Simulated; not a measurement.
# Ni3Al3Tb3, PBE: a self-consistent calculation at fixed positions

Program: an electronic-structure code (development build), plane waves with its own PAW datasets. The cell is a slab in vacuum. It was generated, and needn't be a real material.

## Input

Lengths are in Å, energies in eV and positions fractional. Keys for the starting density, mixing and convergence are left out.

```yaml
crystal:
  lattice:
    - [7.075053, 0.0, 0.0]
    - [-3.518375, 6.111889, 0.0]
    - [0.0, 0.0, 12.032135]
  atoms:
    - { symbol: Ni, position: [0.988274, 0.983757, 0.07683] }
    - { symbol: Al, position: [0.265695, 0.995756, 0.253668] }
    - { symbol: Al, position: [0.748567, 0.749312, 0.242691] }
    - { symbol: Al, position: [0.005678, 0.259989, 0.249434] }
    - { symbol: Ni, position: [0.315156, 0.646187, 0.230945] }
    - { symbol: Ni, position: [0.691088, 0.34746, 0.257617] }
    - { symbol: Tb, position: [0.564422, 0.979118, 0.083857] }
    - { symbol: Tb, position: [0.475788, 0.465069, 0.082793] }
    - { symbol: Tb, position: [0.989852, 0.541265, 0.091446] }
kpoints:
  mp_grid: { grid: [3, 3, 1], shift: [0.0, 0.5, 0.0] }
magnetization:
  spin_polarized: false
scf:
  occupations: { method: fermi_dirac }
  lower_state_search: "off"
hamiltonian:
  pseudopotentials: { kind: paw }
  xc: pbe
basis:
  ecutwfc: 420
```

## Result

- Free energy: -48944.1979 eV per cell, -5438.2442 eV per atom (its zero depends on the PAW datasets)
- Energy extrapolated to zero smearing: -48942.8778 eV per cell
- Valence electrons: 120
- k-points at the start of the run: 5
- Spin: not polarised

Electrons near each atom are the smooth valence density's integral over a sphere (radii in Å: Ni 1.38, Al 1.40, Tb 1.40). The spheres may overlap, only waves up to 11 Å⁻¹ are summed, and the values aren't ionic charges.

| Atom | Electrons |
|---|---|
| Ni 1 | 17.26 |
| Al 2 | 1.78 |
| Al 3 | 1.94 |
| Al 4 | 1.92 |
| Ni 5 | 17.55 |
| Ni 6 | 17.38 |
| Tb 7 | 16.91 |
| Tb 8 | 16.92 |
| Tb 9 | 16.98 |

Long-wave Fourier components of the smooth valence density, as its integral over the cell times exp(-iG·r), in electrons:

| h k l | d, Å | Re | Im |
|---|---|---|---|
| 0 0 1 | 12.032 | 63.8 | -79.9 |
| 1 0 0 | 6.132 | -9.07 | 6.48 |
| 1 -1 0 | 6.115 | -12.3 | 2.34 |
| 0 1 0 | 6.112 | -16.8 | 4.22 |
| 0 0 2 | 6.016 | -6.50 | -60.0 |
| 1 0 1 | 5.463 | 4.60 | 12.7 |
| 1 0 -1 | 5.463 | -2.14 | -6.96 |
| 1 -1 1 | 5.451 | 4.80 | 19.0 |
| 1 -1 -1 | 5.451 | 2.30 | -11.3 |
| 0 1 1 | 5.449 | 3.03 | 24.3 |
| 0 1 -1 | 5.449 | -0.86 | -12.3 |
| 1 0 2 | 4.294 | 11.8 | 1.14 |
| 1 0 -2 | 4.294 | 11.2 | 3.24 |
| 1 -1 2 | 4.289 | 25.0 | -0.33 |

This state isn't known to be the ground state.
